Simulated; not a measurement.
# Eu2In2O6, PBE +U: a self-consistent calculation at fixed positions

Program: an electronic-structure code (development build), plane waves with its own PAW datasets. The cell is a known structure type with other elements put in, at an estimated volume. It was generated, and needn't be a real material.

## Input

Lengths are in Å, energies in eV and positions fractional. Keys for the starting density, mixing and convergence are left out.

```yaml
crystal:
  lattice:
    - [4.01411412, 0.0, 0.0]
    - [0.0, 4.01411412, 0.0]
    - [0.0, 0.0, 8.02822824]
  atoms:
    - { symbol: Eu, position: [0.0, 0.0, 0.0] }
    - { symbol: Eu, position: [0.0, 0.0, 0.5] }
    - { symbol: In, position: [0.5, 0.5, 0.25] }
    - { symbol: In, position: [0.5, 0.5, 0.75] }
    - { symbol: O, position: [0.0, 0.5, 0.25] }
    - { symbol: O, position: [0.0, 0.5, 0.75] }
    - { symbol: O, position: [0.5, 0.0, 0.25] }
    - { symbol: O, position: [0.5, 0.0, 0.75] }
    - { symbol: O, position: [0.5, 0.5, 0.0] }
    - { symbol: O, position: [0.5, 0.5, 0.5] }
kpoints:
  mp_grid: { grid: [5, 5, 3], shift: [0.0, 0.0, 0.5] }
magnetization:
  spin_polarized: true
scf:
  occupations: { method: fermi_dirac, width: 0.0296 }
hamiltonian:
  pseudopotentials: { kind: paw }
  xc: pbe
  hubbard:
    projectors: all-electron-ortho-atomic
    sites: [{ species: Eu, l: f, u_eff: 3.69 }]
basis:
  ecutwfc: 420
```

## Result

- Free energy: -32134.7482 eV per cell, -3213.4748 eV per atom (its zero depends on the PAW datasets)
- Energy extrapolated to zero smearing: -32134.7294 eV per cell
- Valence electrons: 96
- k-points at the start of the run: 12
- Spin: collinear
- Total spin moment of the cell: about 12.3 μB

Electrons near each atom are the smooth valence density's integral over a sphere (radii in Å: Eu 1.40, In 1.40, O 0.95). The spheres may overlap, only waves up to 11 Å⁻¹ are summed, and the values aren't ionic charges. The spin moments are the program's own, from other spheres that don't overlap.

| Atom | Electrons | Spin moment, μB |
|---|---|---|
| Eu 1 | 14.57 | 6.47 |
| Eu 2 | 14.57 | 6.47 |
| In 3 | 12.47 | -0.04 |
| In 4 | 12.47 | -0.04 |
| O 5 | 5.72 | -0.14 |
| O 6 | 5.72 | -0.14 |
| O 7 | 5.72 | -0.14 |
| O 8 | 5.72 | -0.14 |
| O 9 | 5.73 | -0.08 |
| O 10 | 5.73 | -0.08 |

Long-wave Fourier components of the smooth valence density, as the integral over the cell of the density times exp(-iG·r), in electrons:

| h k l | d, Å | Re | Im |
|---|---|---|---|
| 0 0 2 | 4.014 | -5.10 | 0.00 |
| 0 1 0 | 4.014 | -5.12 | 0.00 |
| 1 0 0 | 4.014 | -5.12 | 0.00 |
| 0 1 2 | 2.838 | 23.9 | 0.00 |
| 0 1 -2 | 2.838 | 23.9 | 0.00 |
| 1 0 2 | 2.838 | 23.9 | 0.00 |
| 1 0 -2 | 2.838 | 23.9 | 0.00 |
| 1 1 0 | 2.838 | 23.9 | 0.00 |
| 1 -1 0 | 2.838 | 23.9 | 0.00 |
| 1 1 2 | 2.317 | 24.9 | 0.00 |
| 1 1 -2 | 2.317 | 24.9 | 0.00 |
| 1 -1 2 | 2.317 | 24.9 | 0.00 |
| 1 -1 -2 | 2.317 | 24.9 | 0.00 |
| 0 0 4 | 2.007 | 40.0 | 0.00 |

This state isn't known to be the ground state.
